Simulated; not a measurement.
# Te2Rh, r2SCANh: a self-consistent calculation at fixed positions

Program: an electronic-structure code (development build), plane waves with its own PAW datasets. The cell is a crystal's, with a point defect. It was generated, and needn't be a real material.

## Input

Lengths are in Å, energies in eV and positions fractional. Keys for the starting density, mixing and convergence are left out.

```yaml
crystal:
  lattice:
    - [3.888773, -0.033578, 0.009585]
    - [-1.973466, 3.261484, -0.017914]
    - [0.013228, -0.02091, 5.297958]
  atoms:
    - { symbol: Te, position: [0.025107, 0.019861, 0.019213] }
    - { symbol: Rh, position: [0.338934, 0.669461, 0.262726] }
    - { symbol: Te, position: [0.669102, 0.337182, 0.754538] }
kpoints:
  mp_grid: { grid: [4, 4, 2], shift: [0, 0, 0] }
magnetization:
  spin_polarized: false
scf:
  occupations: { method: fermi_dirac }
hamiltonian:
  pseudopotentials: { kind: paw }
  xc: r2scanh
basis:
  ecutwfc: 500
```

## Result

The hybrid ran on the mesh above. Its free energy and density were then corrected to a 5×6×4 mesh, by adding the change that an r2SCAN run showed between the two meshes.

- Free energy: -20400.8883 eV per cell, -6800.2961 eV per atom (its zero depends on the PAW datasets)
- Valence electrons: 49
- k-points at the start of the run: 20
- Spin: not polarised

Electrons near each atom are the smooth valence density's integral over a sphere (radii in Å: Te 1.40, Rh 1.40). The spheres may overlap, only waves up to 11 Å⁻¹ are summed, and the values aren't ionic charges.

| Atom | Electrons |
|---|---|
| Te 1 | 14.56 |
| Rh 2 | 16.38 |
| Te 3 | 14.35 |

Long-wave Fourier components of the smooth valence density, as the integral over the cell of the density times exp(-iG·r), in electrons:

| h k l | d, Å | Re | Im |
|---|---|---|---|
| 0 0 1 | 5.298 | 12.2 | -3.02 |
| 1 -1 0 | 3.361 | -0.53 | 1.03 |
| 1 0 0 | 3.310 | -1.12 | -2.59 |
| 0 1 0 | 3.244 | -0.89 | 0.26 |
| 1 -1 1 | 2.849 | 25.8 | -1.65 |
| 1 -1 -1 | 2.828 | -7.63 | -0.66 |
| 1 0 1 | 2.807 | -7.60 | -0.52 |
| 1 0 -1 | 2.807 | 25.4 | -0.56 |
| 0 1 -1 | 2.776 | -7.31 | -1.21 |
| 0 1 1 | 2.757 | 24.7 | -2.60 |
| 0 0 2 | 2.649 | -9.72 | -0.15 |
| 1 -1 2 | 2.089 | 12.1 | -3.08 |
| 1 -1 -2 | 2.072 | 13.1 | 1.31 |
| 1 0 2 | 2.068 | 13.0 | -2.69 |

This state isn't known to be the ground state.
